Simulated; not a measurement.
# HoAs, r2SCAN: a self-consistent calculation at fixed positions

Program: an electronic-structure code (development build), plane waves with its own PAW datasets. The cell is strained, with displaced atoms. It was generated, and needn't be a real material.

## Input

Lengths are in Å, energies in eV and positions fractional. Keys for the starting density, mixing and convergence are left out.

```yaml
crystal:
  lattice:
    - [0.004103, 2.906744, 2.901718]
    - [2.908625, -0.002371, 2.908192]
    - [2.903146, 2.907739, 0.003108]
  atoms:
    - { symbol: Ho, position: [0.497352, 0.532283, 0.581552] }
    - { symbol: As, position: [0.959629, 0.014444, 0.98987] }
kpoints:
  mp_grid: { grid: [5, 5, 5], shift: [0.5, 0.0, 0.5] }
magnetization:
  spin_polarized: false
scf:
  occupations: { method: cold, width: 0.038 }
hamiltonian:
  pseudopotentials: { kind: paw }
  xc: r2scan
basis:
  ecutwfc: 500
```

## Result

- Free energy: -16194.6965 eV per cell, -8097.3482 eV per atom (its zero depends on the PAW datasets)
- Energy extrapolated to zero smearing: -16194.6928 eV per cell
- Valence electrons: 36
- k-points at the start of the run: 63
- Spin: not polarised

Electrons near each atom are the smooth valence density's integral over a sphere (radii in Å: Ho 1.40, As 1.40). The spheres may overlap, only waves up to 11 Å⁻¹ are summed, and the values aren't ionic charges.

| Atom | Electrons |
|---|---|
| Ho 1 | 18.97 |
| As 2 | 14.34 |

Long-wave Fourier components of the smooth valence density, as its integral over the cell times exp(-iG·r), in electrons:

| h k l | d, Å | Re | Im |
|---|---|---|---|
| 0 1 0 | 3.360 | -3.35 | 1.94 |
| 1 1 1 | 3.357 | -0.47 | 11.8 |
| 0 0 1 | 3.352 | -1.76 | 7.84 |
| 1 0 0 | 3.350 | -3.95 | 2.51 |
| 1 0 1 | 2.908 | 21.0 | -3.15 |
| 0 1 1 | 2.904 | 19.9 | -8.89 |
| 1 1 0 | 2.903 | 22.8 | -0.82 |
| 1 2 1 | 2.057 | 13.3 | -6.60 |
| 0 1 -1 | 2.056 | 16.4 | 1.82 |
| 1 -1 0 | 2.055 | 16.3 | 4.56 |
| 1 1 2 | 2.054 | 10.4 | -6.95 |
| 2 1 1 | 2.054 | 14.0 | -2.71 |
| 1 0 -1 | 2.050 | 15.5 | 6.24 |
| 1 -1 1 | 1.755 | -1.94 | 4.67 |

This state isn't known to be the ground state.
